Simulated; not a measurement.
# Se8Mn2Yb4, a composed functional: a self-consistent calculation at fixed positions

Program: an electronic-structure code (development build), plane waves with its own PAW datasets. The cell is a known structure type with other elements put in, at an estimated volume. It was generated, and needn't be a real material.

## Input

Lengths are in Å, energies in eV and positions fractional. Keys for the starting density, mixing and convergence are left out.

```yaml
crystal:
  lattice:
    - [0.0, 5.679939, 5.679939]
    - [5.679939, 0.0, 5.679939]
    - [5.679939, 5.679939, 0.0]
  atoms:
    - { symbol: Se, position: [0.375, 0.375, 0.375] }
    - { symbol: Se, position: [0.375, 0.875, 0.875] }
    - { symbol: Se, position: [0.375, 0.375, 0.875] }
    - { symbol: Se, position: [0.875, 0.375, 0.875] }
    - { symbol: Se, position: [0.875, 0.375, 0.375] }
    - { symbol: Se, position: [0.875, 0.875, 0.875] }
    - { symbol: Se, position: [0.375, 0.875, 0.375] }
    - { symbol: Se, position: [0.875, 0.875, 0.375] }
    - { symbol: Mn, position: [0.0, 0.0, 0.0] }
    - { symbol: Mn, position: [0.25, 0.25, 0.25] }
    - { symbol: Yb, position: [0.625, 0.625, 0.625] }
    - { symbol: Yb, position: [0.125, 0.625, 0.625] }
    - { symbol: Yb, position: [0.625, 0.625, 0.125] }
    - { symbol: Yb, position: [0.625, 0.125, 0.625] }
kpoints:
  mp_grid: { grid: [3, 3, 3], shift: [0.0, 0.0, 0.0] }
magnetization:
  spin_polarized: false
scf:
  occupations: { method: gaussian, width: 0.1881 }
  lower_state_search: standard
hamiltonian:
  pseudopotentials: { kind: paw }
  xc: { exchange: r2scan, correlation: pbe }
basis:
  ecutwfc: 500
```

## Result

- Free energy: -106859.2028 eV per cell, -7632.8002 eV per atom (its zero depends on the PAW datasets)
- Energy extrapolated to zero smearing: -106859.0577 eV per cell
- Valence electrons: 254
- k-points at the start of the run: 4
- Spin: not polarised

Electrons near each atom are the smooth valence density's integral over a sphere (radii in Å: Se 1.40, Mn 1.40, Yb 1.40). The spheres may overlap, only waves up to 11 Å⁻¹ are summed, and the values aren't ionic charges.

| Atom | Electrons |
|---|---|
| Se 1 | 15.11 |
| Se 2 | 15.11 |
| Se 3 | 15.11 |
| Se 4 | 15.11 |
| Se 5 | 15.11 |
| Se 6 | 15.11 |
| Se 7 | 15.11 |
| Se 8 | 15.11 |
| Mn 9 | 14.19 |
| Mn 10 | 14.19 |
| Yb 11 | 22.00 |
| Yb 12 | 22.00 |
| Yb 13 | 22.00 |
| Yb 14 | 22.00 |

Long-wave Fourier components of the smooth valence density, as its integral over the cell times exp(-iG·r), in electrons:

| h k l | d, Å | Re | Im |
|---|---|---|---|
| 0 0 1 | 6.559 | -17.0 | 17.0 |
| 0 1 0 | 6.559 | -17.0 | 17.0 |
| 1 0 0 | 6.559 | -17.0 | 17.0 |
| 1 1 1 | 6.559 | -17.0 | -17.0 |
| 0 1 -1 | 4.016 | 23.4 | 0.00 |
| 1 0 -1 | 4.016 | 23.4 | 0.00 |
| 1 1 2 | 4.016 | 23.4 | 0.00 |
| 1 2 1 | 4.016 | 23.4 | 0.00 |
| 1 -1 0 | 4.016 | 23.4 | 0.00 |
| 2 1 1 | 4.016 | 23.4 | 0.00 |
| 1 2 2 | 3.425 | 36.0 | -36.0 |
| 2 1 2 | 3.425 | 36.0 | -36.0 |
| 0 1 2 | 3.425 | 36.0 | 36.0 |
| 0 2 1 | 3.425 | 36.0 | 36.0 |

This state isn't known to be the ground state.
